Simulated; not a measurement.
# Sr2F2InZnP2, PBE: a self-consistent calculation at fixed positions

Program: an electronic-structure code (development build), plane waves with its own PAW datasets. The cell is a crystal's, with a point defect. It was generated, and needn't be a real material.

## Input

Lengths are in Å, energies in eV and positions fractional. Keys for the starting density, mixing and convergence are left out.

```yaml
crystal:
  lattice:
    - [4.241225, -0.002403, -0.000534]
    - [-0.002403, 4.244397, -0.003603]
    - [-0.001193, -0.008054, 9.464261]
  atoms:
    - { symbol: Sr, position: [0.244866, 0.255236, 0.343503] }
    - { symbol: Sr, position: [0.748961, 0.760773, 0.656042] }
    - { symbol: F, position: [0.249937, 0.747757, 0.502718] }
    - { symbol: F, position: [0.744247, 0.244353, 0.497618] }
    - { symbol: In, position: [0.249883, 0.753713, 0.000697] }
    - { symbol: Zn, position: [0.752206, 0.24875, 0.994642] }
    - { symbol: P, position: [0.759805, 0.758217, 0.16131] }
    - { symbol: P, position: [0.237305, 0.250114, 0.834973] }
kpoints:
  mp_grid: { grid: [4, 4, 2], shift: [0.5, 0.0, 0.5] }
magnetization:
  spin_polarized: false
scf:
  occupations: { method: gaussian, width: 0.1036 }
  lower_state_search: "off"
hamiltonian:
  pseudopotentials: { kind: paw }
  xc: pbe
total_charge: -2
basis:
  ecutwfc: 420
```

## Result

- Free energy: -19122.1684 eV per cell, -2390.2710 eV per atom (its zero depends on the PAW datasets)
- Energy extrapolated to zero smearing: -19122.1504 eV per cell
- Valence electrons: 71
- k-points at the start of the run: 16
- Spin: not polarised

Electrons near each atom are the smooth valence density's integral over a sphere (radii in Å: Sr 1.40, F 0.96, In 1.40, Zn 1.40, P 1.39). The spheres may overlap, only waves up to 11 Å⁻¹ are summed, and the values aren't ionic charges.

| Atom | Electrons |
|---|---|
| Sr 1 | 8.09 |
| Sr 2 | 8.10 |
| F 3 | 6.73 |
| F 4 | 6.72 |
| In 5 | 11.74 |
| Zn 6 | 11.38 |
| P 7 | 4.60 |
| P 8 | 4.60 |

Long-wave Fourier components of the smooth valence density, as its integral over the cell times exp(-iG·r), in electrons:

| h k l | d, Å | Re | Im |
|---|---|---|---|
| 0 0 1 | 9.464 | 4.80 | 0.38 |
| 0 0 2 | 4.732 | 24.5 | 0.45 |
| 0 1 0 | 4.244 | 0.82 | -0.21 |
| 1 0 0 | 4.241 | 0.54 | 0.21 |
| 0 1 -1 | 3.875 | 4.99 | -0.70 |
| 1 0 -1 | 3.871 | 5.65 | 0.57 |
| 0 1 1 | 3.870 | -4.77 | 0.04 |
| 1 0 1 | 3.870 | -4.75 | 0.29 |
| 0 1 -2 | 3.162 | -13.3 | -0.11 |
| 1 0 -2 | 3.159 | -11.9 | 0.66 |
| 1 0 2 | 3.158 | 11.2 | 1.08 |
| 0 1 2 | 3.157 | 13.8 | -1.19 |
| 0 0 3 | 3.155 | 10.7 | 0.69 |
| 1 -1 0 | 3.002 | -14.2 | 0.85 |

This state isn't known to be the ground state.
